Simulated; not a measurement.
# O6TaYBa2, BLYP: a self-consistent calculation at fixed positions

Program: an electronic-structure code (development build), plane waves with its own PAW datasets. The cell matches entry 7117504 of the Crystallography Open Database, at 1.047 times its volume per atom.

## Input

Lengths are in Å, energies in eV and positions fractional. Keys for the starting density, mixing and convergence are left out.

```yaml
crystal:
  lattice:
    - [0.0, 5.976167, 0.0]
    - [5.976167, 0.0, 0.0]
    - [2.988083, 2.988083, -4.238284]
  atoms:
    - { symbol: O, position: [0.278, 0.242, 0.0] }
    - { symbol: O, position: [0.242, 0.722, 0.0] }
    - { symbol: O, position: [0.722, 0.758, 0.0] }
    - { symbol: O, position: [0.758, 0.278, 0.0] }
    - { symbol: Ta, position: [0.5, 0.5, 0.0] }
    - { symbol: O, position: [0.269, 0.269, 0.462] }
    - { symbol: O, position: [0.731, 0.731, 0.538] }
    - { symbol: "Y", position: [0.0, 0.0, 0.0] }
    - { symbol: Ba, position: [0.75, 0.25, 0.5] }
    - { symbol: Ba, position: [0.25, 0.75, 0.5] }
kpoints:
  mp_grid: { grid: [4, 4, 4], shift: [0.0, 0.0, 0.5] }
magnetization:
  spin_polarized: false
scf:
  occupations: { method: fermi_dirac, width: 0.1042 }
  lower_state_search: "off"
hamiltonian:
  pseudopotentials: { kind: paw }
  xc: blyp
basis:
  ecutwfc: 420
```

## Result

- Free energy: -29188.1241 eV per cell, -2918.8124 eV per atom (its zero depends on the PAW datasets)
- Energy extrapolated to zero smearing: -29188.1241 eV per cell
- Valence electrons: 80
- k-points at the start of the run: 12
- Spin: not polarised

Electrons near each atom are the smooth valence density's integral over a sphere (radii in Å: O 0.95, Ta 1.40, Y 1.40, Ba 1.40). The spheres may overlap, only waves up to 11 Å⁻¹ are summed, and the values aren't ionic charges.

| Atom | Electrons |
|---|---|
| O 1 | 5.74 |
| O 2 | 5.74 |
| O 3 | 5.74 |
| O 4 | 5.74 |
| Ta 5 | 11.79 |
| O 6 | 5.76 |
| O 7 | 5.76 |
| Y 8 | 9.20 |
| Ba 9 | 7.36 |
| Ba 10 | 7.36 |

Long-wave Fourier components of the smooth valence density, as its integral over the cell times exp(-iG·r), in electrons:

| h k l | d, Å | Re | Im |
|---|---|---|---|
| 0 1 0 | 4.884 | -4.29 | 0.00 |
| 0 1 1 | 4.884 | -4.29 | 0.00 |
| 1 0 0 | 4.884 | -4.29 | 0.00 |
| 1 0 1 | 4.884 | -4.29 | 0.00 |
| 0 0 1 | 4.238 | 15.8 | 0.00 |
| 1 1 1 | 4.226 | 15.3 | 0.00 |
| 1 -1 0 | 4.226 | 15.3 | 0.00 |
| 1 1 0 | 2.993 | 9.47 | 0.00 |
| 1 1 2 | 2.993 | 9.47 | 0.00 |
| 1 -1 1 | 2.993 | 9.47 | 0.00 |
| 1 -1 -1 | 2.993 | 9.47 | 0.00 |
| 0 2 1 | 2.988 | 9.95 | 0.00 |
| 2 0 1 | 2.988 | 9.95 | 0.00 |
| 0 1 -1 | 2.554 | 0.97 | 0.00 |

This state isn't known to be the ground state.
